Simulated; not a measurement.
# SrO6Si2Fe, PBE with on-site exact exchange: a self-consistent calculation at fixed positions

Program: an electronic-structure code (development build), plane waves with its own PAW datasets. The cell is a known structure type with other elements put in, at an estimated volume. It was generated, and needn't be a real material.

## Input

Lengths are in Å, energies in eV and positions fractional. Keys for the starting density, mixing and convergence are left out.

```yaml
crystal:
  lattice:
    - [2.50828162, 4.34446945, 0.0]
    - [-2.50828162, 4.34446945, 0.0]
    - [-2.50828162, 1.4481528, 5.67480793]
  atoms:
    - { symbol: Sr, position: [0.0, 0.0, 0.0] }
    - { symbol: O, position: [0.46, 0.213, 0.738] }
    - { symbol: O, position: [0.327, 0.722, 0.738] }
    - { symbol: O, position: [0.951, 0.589, 0.738] }
    - { symbol: O, position: [0.54, 0.787, 0.262] }
    - { symbol: O, position: [0.673, 0.278, 0.262] }
    - { symbol: O, position: [0.049, 0.411, 0.262] }
    - { symbol: Si, position: [0.262, 0.476, 0.786] }
    - { symbol: Si, position: [0.738, 0.524, 0.214] }
    - { symbol: Fe, position: [0.5, 0.0, 0.5] }
kpoints:
  mp_grid: { grid: [4, 5, 3], shift: [0.5, 0.0, 0.5] }
magnetization:
  spin_polarized: true
scf:
  occupations: { method: fermi_dirac }
hamiltonian:
  pseudopotentials: { kind: paw }
  xc: pbe
  hubbard:
    projectors: all-electron-ortho-atomic
    sites: [{ species: Fe, l: d, exx: { coeff: 0.2 } }]
basis:
  ecutwfc: 420
```

## Result

- Free energy: -12689.3153 eV per cell, -1268.9315 eV per atom (its zero depends on the PAW datasets)
- Energy extrapolated to zero smearing: -12689.3152 eV per cell
- Valence electrons: 70
- k-points at the start of the run: 30
- Spin: collinear
- Total spin moment of the cell: about 4.0 μB

Electrons near each atom are the smooth valence density's integral over a sphere (radii in Å: Sr 1.40, O 0.95, Si 1.40, Fe 1.40). The spheres may overlap, only waves up to 11 Å⁻¹ are summed, and the values aren't ionic charges. The spin moments are the program's own, from other spheres that don't overlap.

| Atom | Electrons | Spin moment, μB |
|---|---|---|
| Sr 1 | 8.03 | 0.00 |
| O 2 | 6.07 | 0.01 |
| O 3 | 6.07 | 0.02 |
| O 4 | 6.07 | 0.01 |
| O 5 | 6.07 | 0.01 |
| O 6 | 6.07 | 0.02 |
| O 7 | 6.07 | 0.01 |
| Si 8 | 10.93 | 0.00 |
| Si 9 | 10.93 | 0.00 |
| Fe 10 | 15.23 | 3.50 |

Eigenvalues of the Hubbard occupation matrices (spin up; spin down):

- Fe 10 3d: 0.99 0.99 1.00 1.00 1.00; 0.02 0.02 0.09 0.09 0.99

Long-wave Fourier components of the smooth valence density, as its integral over the cell times exp(-iG·r), in electrons:

| h k l | d, Å | Re | Im |
|---|---|---|---|
| 0 0 1 | 5.675 | -8.03 | 0.00 |
| 1 0 0 | 4.210 | -12.1 | 0.00 |
| 1 1 0 | 4.210 | -12.0 | 0.00 |
| 0 1 1 | 4.210 | -12.1 | 0.00 |
| 1 0 -1 | 3.870 | 7.07 | 0.00 |
| 0 1 0 | 3.870 | 7.09 | 0.00 |
| 1 1 1 | 3.870 | 7.01 | 0.00 |
| 0 1 2 | 3.040 | 26.2 | 0.00 |
| 1 0 1 | 3.040 | 26.2 | 0.00 |
| 1 1 -1 | 3.040 | 26.2 | 0.00 |
| 0 0 2 | 2.837 | -13.0 | 0.00 |
| 1 0 -2 | 2.680 | -1.92 | 0.00 |
| 0 1 -1 | 2.680 | -1.92 | 0.00 |
| 1 1 2 | 2.680 | -1.76 | 0.00 |

This state isn't known to be the ground state.
